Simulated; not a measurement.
# ZrRh, PBEsol with spin-orbit coupling: a self-consistent calculation at fixed positions

Program: an electronic-structure code (development build), plane waves with its own PAW datasets. The cell is a known structure type with other elements put in, at an estimated volume. It was generated, and needn't be a real material.

## Input

Lengths are in Å, energies in eV and positions fractional. Keys for the starting density, mixing and convergence are left out.

```yaml
crystal:
  lattice:
    - [3.10792, 0.0, 0.0]
    - [0.0, 3.10792, 0.0]
    - [0.0, 0.0, 3.10792]
  atoms:
    - { symbol: Zr, position: [0.5, 0.5, 0.5] }
    - { symbol: Rh, position: [0.0, 0.0, 0.0] }
kpoints:
  mp_grid: { grid: [6, 6, 6], shift: [0.0, 0.0, 0.0] }
magnetization:
  noncollinear: true
  spin_orbit: true
scf:
  occupations: { method: fermi_dirac }
hamiltonian:
  pseudopotentials: { kind: paw_fr }
  xc: pbesol
basis:
  ecutwfc: 420
```

## Result

- Free energy: -10471.0924 eV per cell, -5235.5462 eV per atom (its zero depends on the PAW datasets)
- Energy extrapolated to zero smearing: -10471.0644 eV per cell
- Valence electrons: 29
- k-points at the start of the run: 20
- Spin: spinor wavefunctions, with every site's spin moment under 0.01 μB

Electrons near each atom are the smooth valence density's integral over a sphere (radii in Å: Zr 1.40, Rh 1.40). The spheres may overlap, only waves up to 11 Å⁻¹ are summed, and the values aren't ionic charges.

| Atom | Electrons |
|---|---|
| Zr 1 | 10.52 |
| Rh 2 | 16.72 |

Long-wave Fourier components of the smooth valence density, as its integral over the cell times exp(-iG·r), in electrons:

| h k l | d, Å | Re | Im |
|---|---|---|---|
| 0 0 1 | 3.108 | 4.85 | 0.00 |
| 0 1 0 | 3.108 | 4.85 | 0.00 |
| 1 0 0 | 3.108 | 4.85 | 0.00 |
| 0 1 1 | 2.198 | 11.4 | 0.00 |
| 0 1 -1 | 2.198 | 11.4 | 0.00 |
| 1 0 1 | 2.198 | 11.4 | 0.00 |
| 1 0 -1 | 2.198 | 11.4 | 0.00 |
| 1 1 0 | 2.198 | 11.4 | 0.00 |
| 1 -1 0 | 2.198 | 11.4 | 0.00 |
| 1 1 1 | 1.794 | 2.99 | 0.00 |
| 1 1 -1 | 1.794 | 2.99 | 0.00 |
| 1 -1 1 | 1.794 | 2.99 | 0.00 |
| 1 -1 -1 | 1.794 | 2.99 | 0.00 |
| 0 0 2 | 1.554 | 5.68 | 0.00 |

This state isn't known to be the ground state.
